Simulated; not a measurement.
# CsTl, r2SCAN: a self-consistent calculation at fixed positions

Program: an electronic-structure code (development build), plane waves with its own PAW datasets. The system is an isolated atom, molecule or cluster in a periodic box.

## Input

Lengths are in Å, energies in eV and positions fractional. Keys for the starting density, mixing and convergence are left out.

```yaml
crystal:
  lattice:
    - [13.263519, 0.0, 0.0]
    - [0.0, 13.263519, 0.0]
    - [0.0, 0.0, 13.263519]
  atoms:
    - { symbol: Cs, position: [0.5, 0.5, 0.368414771], spin: -1.16 }
    - { symbol: Tl, position: [0.5, 0.5, 0.631585229], spin: -0.37 }
kpoints:
  mp_grid: { grid: [1, 1, 1], shift: [0.0, 0.0, 0.0] }
magnetization:
  spin_polarized: true
scf:
  occupations: { method: fermi_dirac }
  lower_state_search: "off"
hamiltonian:
  pseudopotentials: { kind: paw }
  xc: r2scan
basis:
  ecutwfc: 500
total_charge: -1
```

## Result

- Free energy: -17143.8744 eV per cell, -8571.9372 eV per atom (its zero depends on the PAW datasets)
- Valence electrons: 23
- Spin: collinear
- Total spin moment of the cell: about -2.9 μB

Electrons near each atom are the smooth valence density's integral over a sphere (radii in Å: Cs 1.40, Tl 1.40). The spheres may overlap, only waves up to 11 Å⁻¹ are summed, and the values aren't ionic charges. The spin moments are the program's own, from other spheres that don't overlap.

| Atom | Electrons | Spin moment, μB |
|---|---|---|
| Cs 1 | 6.67 | -0.08 |
| Tl 2 | 11.20 | -0.48 |

Long-wave Fourier components of the smooth valence density, as its integral over the cell times exp(-iG·r), in electrons:

| h k l | d, Å | Re | Im |
|---|---|---|---|
| 0 0 1 | 13.264 | -14.6 | 3.41 |
| 0 1 0 | 13.264 | -21.4 | 0.00 |
| 1 0 0 | 13.264 | -21.4 | 0.00 |
| 0 1 1 | 9.379 | 13.7 | -3.42 |
| 0 1 -1 | 9.379 | 13.7 | 3.42 |
| 1 0 1 | 9.379 | 13.7 | -3.42 |
| 1 0 -1 | 9.379 | 13.7 | 3.42 |
| 1 1 0 | 9.379 | 20.1 | 0.00 |
| 1 -1 0 | 9.379 | 20.1 | 0.00 |
| 1 1 1 | 7.658 | -12.9 | 3.38 |
| 1 1 -1 | 7.658 | -12.9 | -3.38 |
| 1 -1 1 | 7.658 | -12.9 | 3.38 |
| 1 -1 -1 | 7.658 | -12.9 | -3.38 |
| 0 0 2 | 6.632 | -1.40 | -4.89 |

This state isn't known to be the ground state.
